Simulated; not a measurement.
# Ni4Ti2Ga2, r2SCAN +U: a self-consistent calculation at fixed positions

Program: an electronic-structure code (development build), plane waves with its own PAW datasets. The cell is strained, with displaced atoms. It was generated, and needn't be a real material.

## Input

Lengths are in Å, energies in eV and positions fractional. Keys for the starting density, mixing and convergence are left out.

```yaml
crystal:
  lattice:
    - [-2.822997, -0.005668, 2.848709]
    - [2.838151, -0.006816, 2.863864]
    - [-0.001148, 5.788793, -0.012485]
  atoms:
    - { symbol: Ni, position: [0.008414, 0.532193, 0.23185] }
    - { symbol: Ni, position: [0.553752, 0.050654, 0.787309] }
    - { symbol: Ni, position: [0.980586, 0.596593, 0.695786] }
    - { symbol: Ni, position: [0.516969, 0.075916, 0.248061] }
    - { symbol: Ti, position: [0.963899, 0.024858, 0.467054] }
    - { symbol: Ti, position: [0.475045, 0.509039, 0.024513] }
    - { symbol: Ga, position: [0.970529, 0.999611, 0.955954] }
    - { symbol: Ga, position: [0.468162, 0.406792, 0.532231] }
kpoints:
  mp_grid: { grid: [5, 5, 3], shift: [0.5, 0.5, 0.5] }
magnetization:
  spin_polarized: false
scf:
  occupations: { method: fermi_dirac }
  lower_state_search: "off"
hamiltonian:
  pseudopotentials: { kind: paw }
  xc: r2scan
  hubbard:
    projectors: all-electron-ortho-atomic
    sites:
      - { species: Ni, l: d, u_eff: 3.77 }
      - { species: Ti, l: d, u_eff: 5.66 }
basis:
  ecutwfc: 500
```

## Result

- Free energy: -35952.3680 eV per cell, -4494.0460 eV per atom (its zero depends on the PAW datasets)
- Energy extrapolated to zero smearing: -35952.3041 eV per cell
- Valence electrons: 122
- k-points at the start of the run: 38
- Spin: not polarised

Electrons near each atom are the smooth valence density's integral over a sphere (radii in Å: Ni 1.38, Ti 1.40, Ga 1.40). The spheres may overlap, only waves up to 11 Å⁻¹ are summed, and the values aren't ionic charges.

| Atom | Electrons |
|---|---|
| Ni 1 | 18.27 |
| Ni 2 | 18.79 |
| Ni 3 | 18.38 |
| Ni 4 | 18.55 |
| Ti 5 | 11.42 |
| Ti 6 | 11.26 |
| Ga 7 | 13.12 |
| Ga 8 | 13.01 |

Eigenvalues of the Hubbard occupation matrices (for one spin):

- Ni 1 3d: 0.89 0.90 0.90 0.91 0.91
- Ni 2 3d: 0.89 0.90 0.90 0.91 0.92
- Ni 3 3d: 0.88 0.90 0.90 0.91 0.92
- Ni 4 3d: 0.89 0.89 0.90 0.91 0.91
- Ti 5 3d: 0.14 0.16 0.29 0.38 0.41
- Ti 6 3d: 0.13 0.15 0.25 0.33 0.50

Long-wave Fourier components of the smooth valence density, as the integral over the cell of the density times exp(-iG·r), in electrons:

| h k l | d, Å | Re | Im |
|---|---|---|---|
| 0 0 1 | 5.789 | 0.28 | 0.55 |
| 0 1 0 | 4.032 | 2.24 | -6.67 |
| 1 0 0 | 4.010 | 0.73 | 8.27 |
| 0 1 -1 | 3.314 | 13.8 | -0.71 |
| 0 1 1 | 3.303 | 1.34 | 7.33 |
| 1 0 -1 | 3.301 | 2.30 | 0.52 |
| 1 0 1 | 3.292 | -8.59 | 1.69 |
| 0 0 2 | 2.894 | -20.3 | -3.91 |
| 1 1 0 | 2.856 | -17.8 | 34.5 |
| 1 -1 0 | 2.830 | -19.1 | -13.2 |
| 1 1 -1 | 2.566 | 6.42 | -7.40 |
| 1 1 1 | 2.557 | -2.32 | -0.23 |
| 1 -1 1 | 2.543 | 1.52 | 10.8 |
| 1 -1 -1 | 2.542 | -2.81 | 1.44 |

This state isn't known to be the ground state. Spin polarisation was switched off, and a magnetic state may lie much lower.
